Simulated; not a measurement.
# Eu4Zn4As6, PBEsol: a self-consistent calculation at fixed positions

Program: an electronic-structure code (development build), plane waves with its own PAW datasets. The cell is disordered. It was generated, and needn't be a real material.

## Input

Lengths are in Å, energies in eV and positions fractional. Keys for the starting density, mixing and convergence are left out.

```yaml
crystal:
  lattice:
    - [6.730513, 1.941128, 0.309104]
    - [0.717491, 8.816522, 0.254483]
    - [-0.401628, 0.381558, 6.034328]
  atoms:
    - { symbol: Eu, position: [0.646851, 0.67258, 0.565417] }
    - { symbol: Eu, position: [0.708256, 0.955815, 0.978439] }
    - { symbol: Eu, position: [0.894923, 0.320883, 0.932184] }
    - { symbol: Eu, position: [0.185117, 0.398698, 0.481692] }
    - { symbol: Zn, position: [0.924202, 0.878663, 0.531904] }
    - { symbol: Zn, position: [0.240668, 0.724203, 0.303844] }
    - { symbol: Zn, position: [0.865514, 0.231509, 0.450125] }
    - { symbol: Zn, position: [0.008765, 0.61037, 0.058138] }
    - { symbol: As, position: [0.153574, 0.00604, 0.730492] }
    - { symbol: As, position: [0.444671, 0.377753, 0.887443] }
    - { symbol: As, position: [0.295341, 0.130621, 0.158764] }
    - { symbol: As, position: [0.547832, 0.457729, 0.251052] }
    - { symbol: As, position: [0.467662, 0.041553, 0.537477] }
    - { symbol: As, position: [0.295056, 0.694889, 0.880326] }
kpoints:
  mp_grid: { grid: [3, 3, 3], shift: [0.0, 0.5, 0.5] }
magnetization:
  spin_polarized: false
scf:
  occupations: { method: fermi_dirac, width: 0.1311 }
  lower_state_search: "off"
hamiltonian:
  pseudopotentials: { kind: paw }
  xc: pbesol
basis:
  ecutwfc: 420
```

## Result

- Free energy: -76636.8910 eV per cell, -5474.0636 eV per atom (its zero depends on the PAW datasets)
- Energy extrapolated to zero smearing: -76634.4465 eV per cell
- Valence electrons: 206
- k-points at the start of the run: 14
- Spin: not polarised

Electrons near each atom are the smooth valence density's integral over a sphere (radii in Å: Eu 1.40, Zn 1.40, As 1.40). The spheres may overlap, only waves up to 11 Å⁻¹ are summed, and the values aren't ionic charges.

| Atom | Electrons |
|---|---|
| Eu 1 | 14.74 |
| Eu 2 | 14.70 |
| Eu 3 | 14.81 |
| Eu 4 | 14.77 |
| Zn 5 | 11.15 |
| Zn 6 | 11.18 |
| Zn 7 | 11.10 |
| Zn 8 | 11.19 |
| As 9 | 13.96 |
| As 10 | 13.94 |
| As 11 | 13.92 |
| As 12 | 14.05 |
| As 13 | 14.01 |
| As 14 | 14.00 |

Long-wave Fourier components of the smooth valence density, as its integral over the cell times exp(-iG·r), in electrons:

| h k l | d, Å | Re | Im |
|---|---|---|---|
| 0 1 0 | 8.238 | -3.70 | -5.02 |
| 1 0 0 | 6.551 | -5.58 | -17.7 |
| 1 1 0 | 6.346 | 6.73 | 2.09 |
| 0 0 1 | 6.034 | -2.10 | 6.27 |
| 0 1 1 | 5.098 | -16.6 | 10.8 |
| 0 1 -1 | 4.665 | -4.48 | -19.3 |
| 1 0 -1 | 4.518 | 3.24 | -6.51 |
| 1 1 1 | 4.457 | 15.8 | 15.3 |
| 1 -1 0 | 4.417 | 3.42 | 1.85 |
| 1 0 1 | 4.362 | -3.64 | 2.46 |
| 1 1 -1 | 4.293 | 1.55 | 8.36 |
| 1 2 0 | 4.232 | -37.1 | 7.23 |
| 0 2 0 | 4.119 | 5.69 | 3.78 |
| 1 -1 -1 | 3.696 | -8.16 | -9.88 |

This state isn't known to be the ground state.
